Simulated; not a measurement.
# In4O6Ge, PBE: a self-consistent calculation at fixed positions

Program: an electronic-structure code (development build), plane waves with its own PAW datasets. The cell is a crystal's, with a point defect. It was generated, and needn't be a real material.

## Input

Lengths are in Å, energies in eV and positions fractional. Keys for the starting density, mixing and convergence are left out.

```yaml
crystal:
  lattice:
    - [2.848141, 4.941324, 0.065669]
    - [-2.879623, 4.9595, -0.022957]
    - [0.088615, -3.278538, 4.991615]
  atoms:
    - { symbol: In, position: [0.357248, 0.355853, 0.065228] }
    - { symbol: In, position: [0.135385, 0.151444, 0.431007] }
    - { symbol: In, position: [0.64965, 0.635428, 0.930788] }
    - { symbol: In, position: [0.856867, 0.851125, 0.562958] }
    - { symbol: O, position: [0.53544, 0.962352, 0.742717] }
    - { symbol: O, position: [0.243028, 0.563815, 0.753787] }
    - { symbol: O, position: [0.95226, 0.242173, 0.742238] }
    - { symbol: O, position: [0.457244, 0.044075, 0.254939] }
    - { symbol: O, position: [0.746253, 0.449024, 0.245988] }
    - { symbol: O, position: [0.047095, 0.757297, 0.251954] }
    - { symbol: Ge, position: [0.30833, 0.69771, 0.477412] }
kpoints:
  mp_grid: { grid: [4, 4, 4], shift: [0.0, 0.5, 0.0] }
magnetization:
  spin_polarized: false
scf:
  occupations: { method: fermi_dirac }
  lower_state_search: "off"
hamiltonian:
  pseudopotentials: { kind: paw }
  xc: pbe
basis:
  ecutwfc: 420
```

## Result

- Free energy: -30080.9099 eV per cell, -2734.6282 eV per atom (its zero depends on the PAW datasets)
- Energy extrapolated to zero smearing: -30080.8553 eV per cell
- Valence electrons: 102
- k-points at the start of the run: 32
- Spin: not polarised

Electrons near each atom are the smooth valence density's integral over a sphere (radii in Å: In 1.40, O 0.95, Ge 1.40). The spheres may overlap, only waves up to 11 Å⁻¹ are summed, and the values aren't ionic charges.

| Atom | Electrons |
|---|---|
| In 1 | 11.66 |
| In 2 | 11.64 |
| In 3 | 11.53 |
| In 4 | 11.60 |
| O 5 | 5.68 |
| O 6 | 5.62 |
| O 7 | 5.62 |
| O 8 | 5.61 |
| O 9 | 5.62 |
| O 10 | 6.10 |
| Ge 11 | 15.19 |

Long-wave Fourier components of the smooth valence density, as its integral over the cell times exp(-iG·r), in electrons:

| h k l | d, Å | Re | Im |
|---|---|---|---|
| 0 0 1 | 5.004 | -12.3 | -1.79 |
| 1 0 0 | 4.739 | -3.72 | -10.6 |
| 1 1 -1 | 4.689 | -11.0 | 2.10 |
| 0 1 0 | 4.687 | -4.05 | 10.7 |
| 0 1 -1 | 4.188 | -11.5 | -11.0 |
| 1 1 0 | 4.149 | -0.81 | -0.65 |
| 1 0 -1 | 4.070 | -8.64 | 9.26 |
| 1 0 1 | 3.035 | -20.3 | 9.28 |
| 1 1 -2 | 2.978 | -13.3 | -2.50 |
| 0 1 1 | 2.963 | -18.9 | -8.78 |
| 1 2 -1 | 2.867 | 18.6 | -8.84 |
| 1 -1 0 | 2.863 | 8.81 | 5.17 |
| 2 1 -1 | 2.851 | 21.6 | 7.91 |
| 0 1 -2 | 2.596 | -1.19 | 8.86 |

This state isn't known to be the ground state.
